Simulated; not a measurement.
# SbBa2F6Nd, PBE: a self-consistent calculation at fixed positions

Program: an electronic-structure code (development build), plane waves with its own PAW datasets. The cell is a known structure type with other elements put in, at an estimated volume. It was generated, and needn't be a real material.

## Input

Lengths are in Å, energies in eV and positions fractional. Keys for the starting density, mixing and convergence are left out.

```yaml
crystal:
  lattice:
    - [0.0, 4.349389, 4.349389]
    - [4.349389, 0.0, 4.349389]
    - [4.349389, 4.349389, 0.0]
  atoms:
    - { symbol: Sb, position: [0.0, 0.0, 0.0] }
    - { symbol: Ba, position: [0.25, 0.25, 0.25] }
    - { symbol: Ba, position: [0.75, 0.75, 0.75] }
    - { symbol: F, position: [0.765, 0.235, 0.235] }
    - { symbol: F, position: [0.235, 0.765, 0.235] }
    - { symbol: F, position: [0.235, 0.765, 0.765] }
    - { symbol: F, position: [0.765, 0.235, 0.765] }
    - { symbol: F, position: [0.235, 0.235, 0.765] }
    - { symbol: F, position: [0.765, 0.765, 0.235] }
    - { symbol: Nd, position: [0.5, 0.5, 0.5] }
kpoints:
  mp_grid: { grid: [4, 4, 4], shift: [0.0, 0.0, 0.0] }
magnetization:
  spin_polarized: false
scf:
  occupations: { method: gaussian, width: 0.2282 }
  lower_state_search: "off"
hamiltonian:
  pseudopotentials: { kind: paw }
  xc: pbe
total_charge: -1
basis:
  ecutwfc: 420
```

## Result

- Free energy: -30550.6452 eV per cell, -3055.0645 eV per atom (its zero depends on the PAW datasets)
- Energy extrapolated to zero smearing: -30550.2458 eV per cell
- Valence electrons: 92
- k-points at the start of the run: 8
- Spin: not polarised

Electrons near each atom are the smooth valence density's integral over a sphere (radii in Å: Sb 1.40, Ba 1.40, F 0.96, Nd 1.40). The spheres may overlap, only waves up to 11 Å⁻¹ are summed, and the values aren't ionic charges.

| Atom | Electrons |
|---|---|
| Sb 1 | 13.75 |
| Ba 2 | 7.56 |
| Ba 3 | 7.56 |
| F 4 | 6.78 |
| F 5 | 6.78 |
| F 6 | 6.78 |
| F 7 | 6.78 |
| F 8 | 6.78 |
| F 9 | 6.78 |
| Nd 10 | 11.93 |

Long-wave Fourier components of the smooth valence density, as its integral over the cell times exp(-iG·r), in electrons:

| h k l | d, Å | Re | Im |
|---|---|---|---|
| 0 0 1 | 5.022 | 5.21 | 0.00 |
| 0 1 0 | 5.022 | 5.21 | 0.00 |
| 1 0 0 | 5.022 | 5.21 | 0.00 |
| 1 1 1 | 5.022 | 5.21 | 0.00 |
| 0 1 1 | 4.349 | 21.8 | 0.00 |
| 1 0 1 | 4.349 | 21.8 | 0.00 |
| 1 1 0 | 4.349 | 21.8 | 0.00 |
| 0 1 -1 | 3.075 | 12.4 | 0.00 |
| 1 0 -1 | 3.075 | 12.4 | 0.00 |
| 1 1 2 | 3.075 | 12.4 | 0.00 |
| 1 -1 0 | 3.075 | 12.4 | 0.00 |
| 1 2 1 | 3.075 | 12.4 | 0.00 |
| 2 1 1 | 3.075 | 12.4 | 0.00 |
| 0 1 2 | 2.623 | 1.38 | 0.00 |

This state isn't known to be the ground state.
